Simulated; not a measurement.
# Zn5S5, revPBE: a self-consistent calculation at fixed positions

Program: an electronic-structure code (development build), plane waves with its own PAW datasets. The cell matches entry 9013410 of the Crystallography Open Database, at 1.040 times its volume per atom.

## Input

Lengths are in Å, energies in eV and positions fractional. Keys for the starting density, mixing and convergence are left out.

```yaml
crystal:
  lattice:
    - [1.93995773, 1.12003941, 15.83031845]
    - [-1.93995773, 1.12003941, 15.83031845]
    - [0.0, -2.24006868, 15.83031845]
  atoms:
    - { symbol: Zn, position: [0.0, 0.0, 0.0] }
    - { symbol: Zn, position: [0.73334, 0.73333, 0.73334] }
    - { symbol: Zn, position: [0.46666, 0.46667, 0.46666] }
    - { symbol: Zn, position: [0.86667, 0.86666, 0.86667] }
    - { symbol: Zn, position: [0.6, 0.60001, 0.6] }
    - { symbol: S, position: [0.05, 0.05, 0.05] }
    - { symbol: S, position: [0.78334, 0.78333, 0.78334] }
    - { symbol: S, position: [0.51666, 0.51667, 0.51666] }
    - { symbol: S, position: [0.91667, 0.91666, 0.91667] }
    - { symbol: S, position: [0.65, 0.65001, 0.65] }
kpoints:
  mp_grid: { grid: [5, 5, 5], shift: [0.5, 0.5, 0.5] }
magnetization:
  spin_polarized: false
scf:
  occupations: { method: fermi_dirac }
  lower_state_search: "off"
hamiltonian:
  pseudopotentials: { kind: paw }
  xc: revpbe
basis:
  ecutwfc: 420
```

## Result

- Free energy: -21145.3952 eV per cell, -2114.5395 eV per atom (its zero depends on the PAW datasets)
- Energy extrapolated to zero smearing: -21145.3952 eV per cell
- Valence electrons: 90
- k-points at the start of the run: 19
- Spin: not polarised

Electrons near each atom are the smooth valence density's integral over a sphere (radii in Å: Zn 1.40, S 1.32). The spheres may overlap, only waves up to 11 Å⁻¹ are summed, and the values aren't ionic charges.

| Atom | Electrons |
|---|---|
| Zn 1 | 11.32 |
| Zn 2 | 11.31 |
| Zn 3 | 11.33 |
| Zn 4 | 11.31 |
| Zn 5 | 11.31 |
| S 6 | 5.42 |
| S 7 | 5.43 |
| S 8 | 5.43 |
| S 9 | 5.43 |
| S 10 | 5.43 |

Long-wave Fourier components of the smooth valence density, as its integral over the cell times exp(-iG·r), in electrons:

| h k l | d, Å | Re | Im |
|---|---|---|---|
| 0 0 1 | 3.352 | -0.57 | 25.4 |
| 0 1 0 | 3.352 | -0.57 | 25.4 |
| 1 0 0 | 3.352 | -0.57 | 25.4 |
| 1 1 0 | 3.327 | 13.4 | 0.66 |
| 0 1 1 | 3.327 | 13.4 | 0.66 |
| 1 0 1 | 3.327 | 13.4 | 0.66 |
| 1 1 2 | 3.233 | 8.69 | 1.14 |
| 1 2 1 | 3.233 | 8.69 | 1.14 |
| 2 1 1 | 3.233 | 8.69 | 1.14 |
| 2 2 1 | 3.168 | 1.80 | -8.94 |
| 1 2 2 | 3.168 | 1.80 | -8.94 |
| 2 1 2 | 3.168 | 1.80 | -8.94 |
| 5 5 5 | 3.166 | 43.2 | 14.5 |
| 2 2 3 | 3.011 | 12.4 | -27.2 |

This state isn't known to be the ground state.
